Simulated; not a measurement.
# MgCl2O2H4, B3LYP: a self-consistent calculation at fixed positions

Program: an electronic-structure code (development build), plane waves with its own PAW datasets. The cell is strained, with displaced atoms. It was generated, and needn't be a real material.

## Input

Lengths are in Å, energies in eV and positions fractional. Keys for the starting density, mixing and convergence are left out.

```yaml
crystal:
  lattice:
    - [3.776334, 4.441118, 0.028737]
    - [3.643908, -4.326674, 0.065321]
    - [0.524802, 0.024224, -3.672635]
  atoms:
    - { symbol: Mg, position: [0.001746, 0.998932, 0.999353] }
    - { symbol: Cl, position: [0.243142, 0.239301, 0.433856] }
    - { symbol: Cl, position: [0.757059, 0.75372, 0.578742] }
    - { symbol: O, position: [0.235505, 0.763699, 0.006455] }
    - { symbol: O, position: [0.763301, 0.23728, 0.994344] }
    - { symbol: H, position: [0.387916, 0.771464, 0.856515] }
    - { symbol: H, position: [0.232105, 0.611947, 0.147292] }
    - { symbol: H, position: [0.605542, 0.229671, 0.142923] }
    - { symbol: H, position: [0.770891, 0.390756, 0.849393] }
kpoints:
  mp_grid: { grid: [2, 2, 3], shift: [0, 0, 0] }
magnetization:
  spin_polarized: false
scf:
  occupations: { method: fermi_dirac }
hamiltonian:
  pseudopotentials: { kind: paw }
  xc: b3lyp
basis:
  ecutwfc: 420
```

## Result

The hybrid ran on the mesh above. Its free energy and density were then corrected to a 3×3×5 mesh, by adding the change that a BLYP run showed between the two meshes.

- Free energy: -5307.5676 eV per cell, -589.7297 eV per atom (its zero depends on the PAW datasets)
- Valence electrons: 40
- k-points at the start of the run: 8
- Spin: not polarised

Electrons near each atom are the smooth valence density's integral over a sphere (radii in Å: Mg 1.40, Cl 1.28, O 0.95, H 0.66). The spheres may overlap, only waves up to 11 Å⁻¹ are summed, and the values aren't ionic charges.

| Atom | Electrons |
|---|---|
| Mg 1 | 9.06 |
| Cl 2 | 6.27 |
| Cl 3 | 6.27 |
| O 4 | 6.02 |
| O 5 | 5.99 |
| H 6 | 0.97 |
| H 7 | 1.04 |
| H 8 | 0.91 |
| H 9 | 1.02 |

Long-wave Fourier components of the smooth valence density, as its integral over the cell times exp(-iG·r), in electrons:

| h k l | d, Å | Re | Im |
|---|---|---|---|
| 1 0 0 | 5.717 | 9.17 | -0.10 |
| 0 1 0 | 5.556 | 9.11 | 0.07 |
| 1 -1 0 | 4.382 | 5.86 | -0.47 |
| 0 0 1 | 3.679 | 10.9 | 0.34 |
| 1 1 0 | 3.678 | 9.95 | -0.22 |
| 1 0 1 | 3.254 | 3.18 | 0.10 |
| 0 1 1 | 3.205 | 3.97 | 0.15 |
| 1 0 -1 | 2.955 | 10.8 | -0.03 |
| 0 1 -1 | 2.946 | 10.0 | 0.21 |
| 2 0 0 | 2.859 | -9.12 | -0.19 |
| 1 -1 1 | 2.830 | -8.46 | 0.21 |
| 1 -1 -1 | 2.805 | -8.25 | -0.32 |
| 1 1 1 | 2.787 | 22.5 | -0.10 |
| 0 2 0 | 2.778 | -8.69 | -0.13 |

This state isn't known to be the ground state.
